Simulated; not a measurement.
# S4Cl4Nb2, r2SCAN: a self-consistent calculation at fixed positions

Program: an electronic-structure code (development build), plane waves with its own PAW datasets. The cell is strained, with displaced atoms. It was generated, and needn't be a real material.

## Input

Lengths are in Å, energies in eV and positions fractional. Keys for the starting density, mixing and convergence are left out.

```yaml
crystal:
  lattice:
    - [-0.77244, -0.07906, 6.075866]
    - [-0.446566, -5.520766, 3.100857]
    - [5.871222, 0.028908, 3.017028]
  atoms:
    - { symbol: S, position: [0.857307, 6.4e-05, 0.326834] }
    - { symbol: S, position: [0.135286, 0.000332, 0.671492] }
    - { symbol: Cl, position: [0.42448, 0.587803, 0.235626] }
    - { symbol: Cl, position: [0.993744, 0.574081, 0.765171] }
    - { symbol: Cl, position: [0.566964, 0.416551, 0.773023] }
    - { symbol: Cl, position: [0.012707, 0.42253, 0.238849] }
    - { symbol: Nb, position: [0.129409, 0.740238, 0.00243] }
    - { symbol: Nb, position: [0.873061, 0.264252, 0.997677] }
    - { symbol: S, position: [0.653129, 0.99726, 0.151966] }
    - { symbol: S, position: [0.342296, 0.004846, 0.852251] }
kpoints:
  mp_grid: { grid: [4, 4, 3], shift: [0.5, 0.0, 0.5] }
magnetization:
  spin_polarized: false
scf:
  occupations: { method: fermi_dirac }
  lower_state_search: "off"
hamiltonian:
  pseudopotentials: { kind: paw }
  xc: r2scan
basis:
  ecutwfc: 500
```

## Result

- Free energy: -17096.6192 eV per cell, -1709.6619 eV per atom (its zero depends on the PAW datasets)
- Energy extrapolated to zero smearing: -17096.6191 eV per cell
- Valence electrons: 78
- k-points at the start of the run: 24
- Spin: not polarised

Electrons near each atom are the smooth valence density's integral over a sphere (radii in Å: S 1.32, Cl 1.28, Nb 1.40). The spheres may overlap, only waves up to 11 Å⁻¹ are summed, and the values aren't ionic charges.

| Atom | Electrons |
|---|---|
| S 1 | 5.61 |
| S 2 | 5.53 |
| Cl 3 | 6.30 |
| Cl 4 | 6.29 |
| Cl 5 | 6.31 |
| Cl 6 | 6.27 |
| Nb 7 | 11.47 |
| Nb 8 | 11.45 |
| S 9 | 5.62 |
| S 10 | 5.59 |

Long-wave Fourier components of the smooth valence density, as the integral over the cell of the density times exp(-iG·r), in electrons:

| h k l | d, Å | Re | Im |
|---|---|---|---|
| 0 0 1 | 6.204 | 25.2 | -0.17 |
| 0 1 0 | 5.479 | -2.97 | -0.02 |
| 1 1 0 | 5.160 | 14.8 | 0.04 |
| 1 0 0 | 5.032 | 15.5 | -0.53 |
| 1 1 1 | 4.716 | 14.2 | -0.10 |
| 1 0 1 | 4.673 | 13.8 | -0.02 |
| 0 1 -1 | 4.146 | -2.79 | 0.08 |
| 0 1 1 | 4.069 | -0.92 | -0.24 |
| 1 1 -1 | 3.490 | 2.24 | -0.36 |
| 1 0 -1 | 3.427 | 2.46 | -0.23 |
| 1 2 0 | 3.128 | -11.9 | 0.48 |
| 0 0 2 | 3.102 | -5.15 | 0.58 |
| 1 0 2 | 3.100 | 7.77 | -0.14 |
| 1 1 2 | 3.096 | 8.47 | -0.40 |

This state isn't known to be the ground state.
